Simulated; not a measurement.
# Ca4Ga4Pt4, a composed functional: a self-consistent calculation at fixed positions

Program: an electronic-structure code (development build), plane waves with its own PAW datasets. The cell is strained, with displaced atoms. It was generated, and needn't be a real material.

## Input

Lengths are in Å, energies in eV and positions fractional. Keys for the starting density, mixing and convergence are left out.

```yaml
crystal:
  lattice:
    - [7.417539, 0.022984, 0.063781]
    - [0.01417, 4.485219, -0.02505]
    - [0.06743, -0.042957, 7.685662]
  atoms:
    - { symbol: Ca, position: [0.035944, 0.208008, 0.705052] }
    - { symbol: Ca, position: [0.465079, 0.714077, 0.182946] }
    - { symbol: Ca, position: [0.506806, 0.240529, 0.800374] }
    - { symbol: Ca, position: [0.014254, 0.740445, 0.319566] }
    - { symbol: Ga, position: [0.174941, 0.257244, 0.078743] }
    - { symbol: Ga, position: [0.294119, 0.764149, 0.60385] }
    - { symbol: Ga, position: [0.692229, 0.241637, 0.406255] }
    - { symbol: Ga, position: [0.808663, 0.75516, 0.932517] }
    - { symbol: Pt, position: [0.325825, 0.287036, 0.371845] }
    - { symbol: Pt, position: [0.244405, 0.768288, 0.906255] }
    - { symbol: Pt, position: [0.830502, 0.25484, 0.076627] }
    - { symbol: Pt, position: [0.689643, 0.731031, 0.588542] }
kpoints:
  mp_grid: { grid: [3, 4, 3], shift: [0.5, 0.5, 0.5] }
magnetization:
  spin_polarized: false
scf:
  occupations: { method: fermi_dirac }
  lower_state_search: "off"
hamiltonian:
  pseudopotentials: { kind: paw }
  xc: { exchange: r2scan, correlation: pbesol }
basis:
  ecutwfc: 500
```

## Result

- Free energy: -72692.9426 eV per cell, -6057.7452 eV per atom (its zero depends on the PAW datasets)
- Energy extrapolated to zero smearing: -72692.8412 eV per cell
- Valence electrons: 164
- k-points at the start of the run: 18
- Spin: not polarised

Electrons near each atom are the smooth valence density's integral over a sphere (radii in Å: Ca 1.40, Ga 1.40, Pt 1.40). The spheres may overlap, only waves up to 11 Å⁻¹ are summed, and the values aren't ionic charges.

| Atom | Electrons |
|---|---|
| Ca 1 | 8.42 |
| Ca 2 | 8.59 |
| Ca 3 | 8.45 |
| Ca 4 | 8.43 |
| Ga 5 | 12.23 |
| Ga 6 | 12.19 |
| Ga 7 | 11.98 |
| Ga 8 | 12.06 |
| Pt 9 | 17.03 |
| Pt 10 | 17.17 |
| Pt 11 | 17.09 |
| Pt 12 | 16.94 |

Long-wave Fourier components of the smooth valence density, as the integral over the cell of the density times exp(-iG·r), in electrons:

| h k l | d, Å | Re | Im |
|---|---|---|---|
| 0 0 1 | 7.684 | 5.10 | -1.01 |
| 1 0 0 | 7.417 | -2.95 | -5.55 |
| 1 0 1 | 5.384 | 19.6 | -4.41 |
| 1 0 -1 | 5.291 | 19.8 | -1.05 |
| 0 1 0 | 4.485 | -2.16 | 0.30 |
| 0 1 -1 | 3.893 | 28.4 | -9.76 |
| 0 1 1 | 3.855 | -23.7 | 4.05 |
| 1 1 0 | 3.849 | 6.30 | -4.69 |
| 0 0 2 | 3.842 | 16.9 | 1.92 |
| 1 -1 0 | 3.827 | 1.01 | 4.11 |
| 2 0 0 | 3.708 | -41.5 | 7.22 |
| 1 -1 1 | 3.451 | -6.06 | 4.98 |
| 1 1 -1 | 3.442 | -2.57 | -10.4 |
| 1 1 1 | 3.440 | 13.3 | -7.27 |

This state isn't known to be the ground state.
